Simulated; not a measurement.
# Ba4Cd, r2SCAN: a self-consistent calculation at fixed positions

Program: an electronic-structure code (development build), plane waves with its own PAW datasets. The cell is a crystal's, with a point defect. It was generated, and needn't be a real material.

## Input

Lengths are in Å, energies in eV and positions fractional. Keys for the starting density, mixing and convergence are left out.

```yaml
crystal:
  lattice:
    - [-2.539451, 7.911773, 2.427819]
    - [2.952812, 2.522673, 8.040573]
    - [2.707435, 2.778542, -2.683688]
  atoms:
    - { symbol: Ba, position: [0.000619, 0.01378, 0.032039] }
    - { symbol: Ba, position: [0.510445, 0.505009, 0.000497] }
    - { symbol: Ba, position: [0.498973, 0.983224, 0.498857] }
    - { symbol: Ba, position: [0.991499, 0.522504, 0.51505] }
    - { symbol: Cd, position: [0.722363, 0.381828, 0.40102] }
kpoints:
  mp_grid: { grid: [3, 3, 4], shift: [0.0, 0.5, 0.0] }
magnetization:
  spin_polarized: false
scf:
  occupations: { method: fermi_dirac, width: 0.0361 }
  lower_state_search: "off"
hamiltonian:
  pseudopotentials: { kind: paw }
  xc: r2scan
basis:
  ecutwfc: 500
```

## Result

- Free energy: -32124.7523 eV per cell, -6424.9505 eV per atom (its zero depends on the PAW datasets)
- Energy extrapolated to zero smearing: -32124.7371 eV per cell
- Valence electrons: 60
- k-points at the start of the run: 19
- Spin: not polarised

Electrons near each atom are the smooth valence density's integral over a sphere (radii in Å: Ba 1.40, Cd 1.40). The spheres may overlap, only waves up to 11 Å⁻¹ are summed, and the values aren't ionic charges.

| Atom | Electrons |
|---|---|
| Ba 1 | 7.32 |
| Ba 2 | 7.42 |
| Ba 3 | 7.28 |
| Ba 4 | 7.31 |
| Cd 5 | 18.94 |

Long-wave Fourier components of the smooth valence density, as its integral over the cell times exp(-iG·r), in electrons:

| h k l | d, Å | Re | Im |
|---|---|---|---|
| 0 1 0 | 7.820 | -13.9 | -11.2 |
| 1 0 0 | 7.504 | -3.23 | 19.4 |
| 1 1 0 | 7.382 | 14.9 | -13.1 |
| 1 -1 0 | 4.478 | -8.74 | -14.2 |
| 1 0 1 | 4.463 | 11.7 | -12.0 |
| 0 0 1 | 4.436 | -13.5 | -10.3 |
| 0 1 -1 | 4.410 | 16.4 | 2.00 |
| 1 2 0 | 4.400 | -16.5 | -4.14 |
| 2 1 0 | 4.231 | 7.40 | 15.5 |
| 0 2 0 | 3.910 | 20.5 | 14.0 |
| 1 1 1 | 3.877 | 3.66 | -1.69 |
| 1 -1 1 | 3.876 | 18.5 | 14.8 |
| 2 0 0 | 3.752 | 4.35 | -5.31 |
| 1 1 -1 | 3.732 | 14.1 | 15.2 |

This state isn't known to be the ground state.
